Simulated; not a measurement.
# AsC, HSE06 with spin-orbit coupling: a self-consistent calculation at fixed positions

Program: an electronic-structure code (development build), plane waves with its own PAW datasets. The cell is a known structure type with other elements put in, then strained and with its atoms displaced. It was generated, and needn't be a real material.

## Input

Lengths are in Å, energies in eV and positions fractional. Keys for the starting density, mixing and convergence are left out.

```yaml
crystal:
  lattice:
    - [0.037384, 2.385657, 2.277895]
    - [2.367562, -0.012876, 2.328155]
    - [2.362008, 2.430363, -0.007322]
  atoms:
    - { symbol: As, position: [0.537909, 0.524314, 0.421475] }
    - { symbol: C, position: [0.053116, 0.003071, 0.073827] }
kpoints:
  mp_grid: { grid: [4, 4, 4], shift: [0, 0, 0] }
magnetization:
  noncollinear: true
  spin_orbit: true
scf:
  occupations: { method: fermi_dirac }
hamiltonian:
  pseudopotentials: { kind: paw_fr }
  xc: hse06
basis:
  ecutwfc: 420
```

## Result

The hybrid ran on the mesh above. Its free energy and density were then corrected to a 7×7×7 mesh, by adding the change that a PBE run showed between the two meshes.

- Free energy: -5104.2836 eV per cell, -2552.1418 eV per atom (its zero depends on the PAW datasets)
- Valence electrons: 19
- k-points at the start of the run: 36
- Spin: spinor wavefunctions, with every site's spin moment under 0.01 μB

Electrons near each atom are the smooth valence density's integral over a sphere (radii in Å: As 1.40, C 1.06). The spheres may overlap, only waves up to 11 Å⁻¹ are summed, and the values aren't ionic charges.

| Atom | Electrons |
|---|---|
| As 1 | 14.13 |
| C 2 | 3.60 |

Long-wave Fourier components of the smooth valence density, as its integral over the cell times exp(-iG·r), in electrons:

| h k l | d, Å | Re | Im |
|---|---|---|---|
| 0 1 0 | 2.746 | -7.16 | 1.38 |
| 0 0 1 | 2.735 | -6.39 | -5.29 |
| 1 1 1 | 2.725 | -7.85 | -2.40 |
| 1 0 0 | 2.668 | -7.02 | 1.51 |
| 1 0 1 | 2.414 | 9.42 | 0.88 |
| 0 1 1 | 2.346 | 9.27 | 1.99 |
| 1 1 0 | 2.306 | 9.05 | -3.67 |
| 1 1 2 | 1.694 | 5.11 | 2.75 |
| 0 1 -1 | 1.688 | 5.32 | -3.31 |
| 1 -1 0 | 1.671 | 6.38 | -0.68 |
| 1 2 1 | 1.660 | 6.23 | -0.74 |
| 2 1 1 | 1.647 | 5.95 | -1.30 |
| 1 0 -1 | 1.629 | 4.79 | -3.74 |
| 1 0 2 | 1.458 | -3.51 | -3.64 |

This state isn't known to be the ground state.
